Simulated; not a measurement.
# LuK2Br6, a composed functional: a self-consistent calculation at fixed positions

Program: an electronic-structure code (development build), plane waves with its own PAW datasets. The cell is a known structure type with other elements put in, then strained and with its atoms displaced. It was generated, and needn't be a real material.

## Input

Lengths are in Å, energies in eV and positions fractional. Keys for the starting density, mixing and convergence are left out.

```yaml
crystal:
  lattice:
    - [-0.14041, 4.836179, 4.877368]
    - [5.481651, -0.273844, 5.010803]
    - [5.427415, 4.915377, -0.219608]
  atoms:
    - { symbol: Lu, position: [0.008907, 0.009304, 0.955563] }
    - { symbol: K, position: [0.261992, 0.231848, 0.266631] }
    - { symbol: K, position: [0.754113, 0.801976, 0.686438] }
    - { symbol: Br, position: [0.76889, 0.226165, 0.283353] }
    - { symbol: Br, position: [0.283335, 0.741112, 0.217437] }
    - { symbol: Br, position: [0.289015, 0.695996, 0.788809] }
    - { symbol: Br, position: [0.76396, 0.254308, 0.737652] }
    - { symbol: Br, position: [0.22827, 0.256407, 0.707542] }
    - { symbol: Br, position: [0.793834, 0.714221, 0.267] }
kpoints:
  mp_grid: { grid: [3, 3, 3], shift: [0.0, 0.5, 0.5] }
magnetization:
  spin_polarized: false
scf:
  occupations: { method: fermi_dirac, width: 0.0134 }
  lower_state_search: "off"
hamiltonian:
  pseudopotentials: { kind: paw }
  xc: { exchange: r2scan, correlation: pbesol }
basis:
  ecutwfc: 500
```

## Result

- Free energy: -34655.7177 eV per cell, -3850.6353 eV per atom (its zero depends on the PAW datasets)
- Energy extrapolated to zero smearing: -34655.7155 eV per cell
- Valence electrons: 85
- k-points at the start of the run: 14
- Spin: not polarised

Electrons near each atom are the smooth valence density's integral over a sphere (radii in Å: Lu 1.40, K 1.40, Br 1.40). The spheres may overlap, only waves up to 11 Å⁻¹ are summed, and the values aren't ionic charges.

| Atom | Electrons |
|---|---|
| Lu 1 | 23.21 |
| K 2 | 7.80 |
| K 3 | 7.82 |
| Br 4 | 6.13 |
| Br 5 | 6.07 |
| Br 6 | 6.15 |
| Br 7 | 6.29 |
| Br 8 | 6.27 |
| Br 9 | 6.10 |

Long-wave Fourier components of the smooth valence density, as its integral over the cell times exp(-iG·r), in electrons:

| h k l | d, Å | Re | Im |
|---|---|---|---|
| 0 1 0 | 6.170 | 22.4 | -2.09 |
| 0 0 1 | 6.088 | 16.5 | 5.42 |
| 1 0 0 | 5.933 | 22.6 | -1.13 |
| 1 1 1 | 5.732 | 25.7 | 3.83 |
| 0 1 1 | 5.521 | 17.3 | 7.52 |
| 1 1 0 | 5.044 | 18.1 | -1.27 |
| 1 0 1 | 5.001 | 16.3 | -0.56 |
| 1 -1 0 | 3.778 | 23.0 | 4.20 |
| 1 0 -1 | 3.758 | 21.0 | -10.0 |
| 1 2 1 | 3.690 | 22.8 | -1.35 |
| 0 1 -1 | 3.683 | 19.8 | -4.54 |
| 1 1 2 | 3.639 | 20.1 | 12.9 |
| 2 1 1 | 3.432 | 22.7 | -0.27 |
| 0 2 1 | 3.312 | 15.6 | 2.98 |

This state isn't known to be the ground state.
